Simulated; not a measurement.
# La2In2Pd4, PBEsol +U with spin-orbit coupling: a self-consistent calculation at fixed positions

Program: an electronic-structure code (development build), plane waves with its own PAW datasets. The cell is strained, with displaced atoms. It was generated, and needn't be a real material.

## Input

Lengths are in Å, energies in eV and positions fractional. Keys for the starting density, mixing and convergence are left out.

```yaml
crystal:
  lattice:
    - [2.330949, 3.887741, 0.125689]
    - [-2.600921, 4.04361, 0.064036]
    - [0.124169, 0.220609, 9.332497]
  atoms:
    - { symbol: La, position: [0.316796, 0.347292, 0.244966] }
    - { symbol: La, position: [0.656738, 0.677528, 0.73597] }
    - { symbol: In, position: [0.012729, 0.011122, 0.996561] }
    - { symbol: In, position: [0.010376, 0.004125, 0.489323] }
    - { symbol: Pd, position: [0.337884, 0.363457, 0.593743], spin: 1, spin_axis: [0.0133, 0.02363, 0.99963] }
    - { symbol: Pd, position: [0.643397, 0.672774, 0.075449], spin: 1, spin_axis: [0.0133, 0.02363, 0.99963] }
    - { symbol: Pd, position: [0.318834, 0.327348, 0.931694], spin: 1, spin_axis: [0.0133, 0.02363, 0.99963] }
    - { symbol: Pd, position: [0.669615, 0.659018, 0.424195], spin: 1, spin_axis: [0.0133, 0.02363, 0.99963] }
kpoints:
  mp_grid: { grid: [5, 4, 2], shift: [0.5, 0.5, 0.0] }
magnetization:
  noncollinear: true
  spin_orbit: true
scf:
  occupations: { method: fermi_dirac, width: 0.0141 }
hamiltonian:
  pseudopotentials: { kind: paw_fr }
  xc: pbesol
  hubbard:
    projectors: all-electron-ortho-atomic
    sites: [{ species: Pd, l: d, u_eff: 0.66 }]
basis:
  ecutwfc: 420
```

## Result

- Free energy: -51026.9200 eV per cell, -6378.3650 eV per atom (its zero depends on the PAW datasets)
- Energy extrapolated to zero smearing: -51026.9180 eV per cell
- Valence electrons: 120
- k-points at the start of the run: 40
- Spin: spinor wavefunctions, with every site's spin moment under 0.01 μB

Electrons near each atom are the smooth valence density's integral over a sphere (radii in Å: La 1.40, In 1.40, Pd 1.40). The spheres may overlap, only waves up to 11 Å⁻¹ are summed, and the values aren't ionic charges.

| Atom | Electrons |
|---|---|
| La 1 | 8.19 |
| La 2 | 8.21 |
| In 3 | 11.58 |
| In 4 | 11.52 |
| Pd 5 | 17.28 |
| Pd 6 | 17.27 |
| Pd 7 | 17.32 |
| Pd 8 | 17.31 |

Eigenvalues of the Hubbard occupation matrices (spin and orbital together):

- Pd 5 4d: 0.91 0.91 0.92 0.92 0.93 0.93 0.94 0.94 0.95 0.95
- Pd 6 4d: 0.92 0.92 0.92 0.92 0.94 0.94 0.94 0.94 0.95 0.95
- Pd 7 4d: 0.92 0.92 0.93 0.93 0.94 0.94 0.95 0.95 0.95 0.95
- Pd 8 4d: 0.91 0.91 0.92 0.92 0.93 0.93 0.94 0.94 0.95 0.95

Long-wave Fourier components of the smooth valence density, as the integral over the cell of the density times exp(-iG·r), in electrons:

| h k l | d, Å | Re | Im |
|---|---|---|---|
| 0 0 1 | 9.322 | 0.83 | 0.39 |
| 0 0 2 | 4.661 | 39.3 | -2.33 |
| 0 1 0 | 4.310 | -18.0 | 0.81 |
| 1 0 0 | 4.060 | -16.0 | -3.26 |
| 1 1 0 | 3.956 | -12.5 | -2.92 |
| 0 1 1 | 3.915 | 14.7 | -3.89 |
| 0 1 -1 | 3.909 | -9.31 | -1.92 |
| 1 0 1 | 3.790 | 11.5 | -4.08 |
| 1 1 1 | 3.707 | -16.5 | -1.93 |
| 1 0 -1 | 3.658 | -12.9 | -2.70 |
| 1 1 -1 | 3.579 | 10.2 | -0.72 |
| 0 1 2 | 3.167 | 6.78 | 4.82 |
| 0 1 -2 | 3.161 | 5.63 | -3.61 |
| 1 0 2 | 3.137 | 4.50 | 5.08 |

This state isn't known to be the ground state.
